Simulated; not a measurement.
# NaBr6YCs2, PBE: a self-consistent calculation at fixed positions

Program: an electronic-structure code (development build), plane waves with its own PAW datasets. The cell is strained, with displaced atoms. It was generated, and needn't be a real material.

## Input

Lengths are in Å, energies in eV and positions fractional. Keys for the starting density, mixing and convergence are left out.

```yaml
crystal:
  lattice:
    - [0.128035, 5.714699, 5.71673]
    - [5.76412, -0.003541, 5.848306]
    - [5.870793, 5.952947, -0.110214]
  atoms:
    - { symbol: Na, position: [0.491188, 0.48335, 0.515734] }
    - { symbol: Br, position: [0.7607, 0.203344, 0.267492] }
    - { symbol: Br, position: [0.198, 0.815336, 0.241508] }
    - { symbol: Br, position: [0.270844, 0.737008, 0.711223] }
    - { symbol: Br, position: [0.79746, 0.24803, 0.722162] }
    - { symbol: Br, position: [0.231098, 0.26655, 0.755574] }
    - { symbol: Br, position: [0.754011, 0.752828, 0.232811] }
    - { symbol: "Y", position: [0.994201, 0.00631, 0.994091] }
    - { symbol: Cs, position: [0.225298, 0.207549, 0.278907] }
    - { symbol: Cs, position: [0.725094, 0.787711, 0.730643] }
kpoints:
  mp_grid: { grid: [3, 3, 3], shift: [0.0, 0.5, 0.0] }
magnetization:
  spin_polarized: false
scf:
  occupations: { method: gaussian, width: 0.0203 }
  lower_state_search: "off"
hamiltonian:
  pseudopotentials: { kind: paw }
  xc: pbe
basis:
  ecutwfc: 420
```

## Result

- Free energy: -33393.5414 eV per cell, -3339.3541 eV per atom (its zero depends on the PAW datasets)
- Energy extrapolated to zero smearing: -33393.5414 eV per cell
- Valence electrons: 80
- k-points at the start of the run: 14
- Spin: not polarised

Electrons near each atom are the smooth valence density's integral over a sphere (radii in Å: Na 1.40, Br 1.40, Y 1.40, Cs 1.40). The spheres may overlap, only waves up to 11 Å⁻¹ are summed, and the values aren't ionic charges.

| Atom | Electrons |
|---|---|
| Na 1 | 8.27 |
| Br 2 | 6.13 |
| Br 3 | 6.14 |
| Br 4 | 6.09 |
| Br 5 | 6.12 |
| Br 6 | 6.10 |
| Br 7 | 6.08 |
| Y 8 | 8.75 |
| Cs 9 | 6.68 |
| Cs 10 | 6.67 |

Long-wave Fourier components of the smooth valence density, as its integral over the cell times exp(-iG·r), in electrons:

| h k l | d, Å | Re | Im |
|---|---|---|---|
| 0 0 1 | 6.880 | -3.24 | 1.03 |
| 0 1 0 | 6.713 | 7.45 | -1.35 |
| 1 1 1 | 6.712 | -1.08 | -0.45 |
| 1 0 0 | 6.515 | 4.84 | -0.05 |
| 1 1 0 | 5.834 | 15.0 | -1.79 |
| 1 0 1 | 5.828 | 15.5 | -2.14 |
| 0 1 1 | 5.750 | 14.8 | -3.86 |
| 0 1 -1 | 4.212 | 14.2 | 6.12 |
| 1 1 2 | 4.179 | 15.2 | -0.64 |
| 1 2 1 | 4.105 | 14.2 | -2.46 |
| 1 0 -1 | 4.085 | 14.2 | 3.47 |
| 2 1 1 | 4.040 | 14.8 | 4.44 |
| 1 -1 0 | 4.013 | 15.9 | 3.26 |
| 1 0 2 | 3.591 | -1.79 | 1.52 |

This state isn't known to be the ground state.
